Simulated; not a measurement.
# DyPd3B, r2SCAN: a self-consistent calculation at fixed positions

Program: an electronic-structure code (development build), plane waves with its own PAW datasets. The cell is a known structure type with other elements put in, then strained and with its atoms displaced. It was generated, and needn't be a real material.

## Input

Lengths are in Å, energies in eV and positions fractional. Keys for the starting density, mixing and convergence are left out.

```yaml
crystal:
  lattice:
    - [4.199953, -0.090611, -0.046846]
    - [-0.090611, 4.321291, 0.028515]
    - [-0.046846, 0.028515, 4.230668]
  atoms:
    - { symbol: Dy, position: [0.024347, 0.998302, 0.997804], spin: 5.0 }
    - { symbol: Pd, position: [0.976463, 0.499694, 0.48699], spin: 1.0 }
    - { symbol: Pd, position: [0.501508, 0.00593, 0.514965], spin: 1.0 }
    - { symbol: Pd, position: [0.491929, 0.492408, 0.989506], spin: 1.0 }
    - { symbol: B, position: [0.491086, 0.496456, 0.488882] }
kpoints:
  mp_grid: { grid: [4, 4, 4], shift: [0.0, 0.0, 0.0] }
magnetization:
  spin_polarized: true
scf:
  occupations: { method: gaussian, width: 0.109 }
hamiltonian:
  pseudopotentials: { kind: paw }
  xc: r2scan
basis:
  ecutwfc: 500
```

## Result

- Free energy: -31734.9409 eV per cell, -6346.9882 eV per atom (its zero depends on the PAW datasets)
- Energy extrapolated to zero smearing: -31734.9194 eV per cell
- Valence electrons: 77
- k-points at the start of the run: 36
- Spin: collinear
- Total spin moment of the cell: about 5.0 μB

Electrons near each atom are the smooth valence density's integral over a sphere (radii in Å: Dy 1.40, Pd 1.40, B 1.15). The spheres may overlap, only waves up to 11 Å⁻¹ are summed, and the values aren't ionic charges. The spin moments are the program's own, from other spheres that don't overlap.

| Atom | Electrons | Spin moment, μB |
|---|---|---|
| Dy 1 | 17.81 | 4.75 |
| Pd 2 | 17.58 | 0.04 |
| Pd 3 | 17.54 | 0.03 |
| Pd 4 | 17.58 | 0.02 |
| B 5 | 3.20 | 0.03 |

Long-wave Fourier components of the smooth valence density, as its integral over the cell times exp(-iG·r), in electrons:

| h k l | d, Å | Re | Im |
|---|---|---|---|
| 0 1 0 | 4.318 | -1.03 | -1.14 |
| 0 0 1 | 4.230 | -0.94 | 1.19 |
| 1 0 0 | 4.196 | -1.33 | -0.93 |
| 1 -1 0 | 3.075 | 2.21 | -4.08 |
| 0 1 1 | 3.041 | 2.33 | 1.64 |
| 1 0 -1 | 3.012 | 2.03 | -1.73 |
| 0 1 -1 | 3.003 | 2.16 | -1.50 |
| 1 1 0 | 2.948 | 2.12 | -1.71 |
| 1 0 1 | 2.947 | 2.36 | -6.72 |
| 1 -1 -1 | 2.517 | 39.4 | -0.65 |
| 1 -1 1 | 2.458 | 38.3 | 0.54 |
| 1 1 -1 | 2.426 | 38.1 | -0.23 |
| 1 1 1 | 2.411 | 37.4 | 0.92 |
| 0 2 0 | 2.159 | 34.7 | 0.42 |

This state isn't known to be the ground state. An open f shell has many self-consistent states, and a run often ends in a higher one.
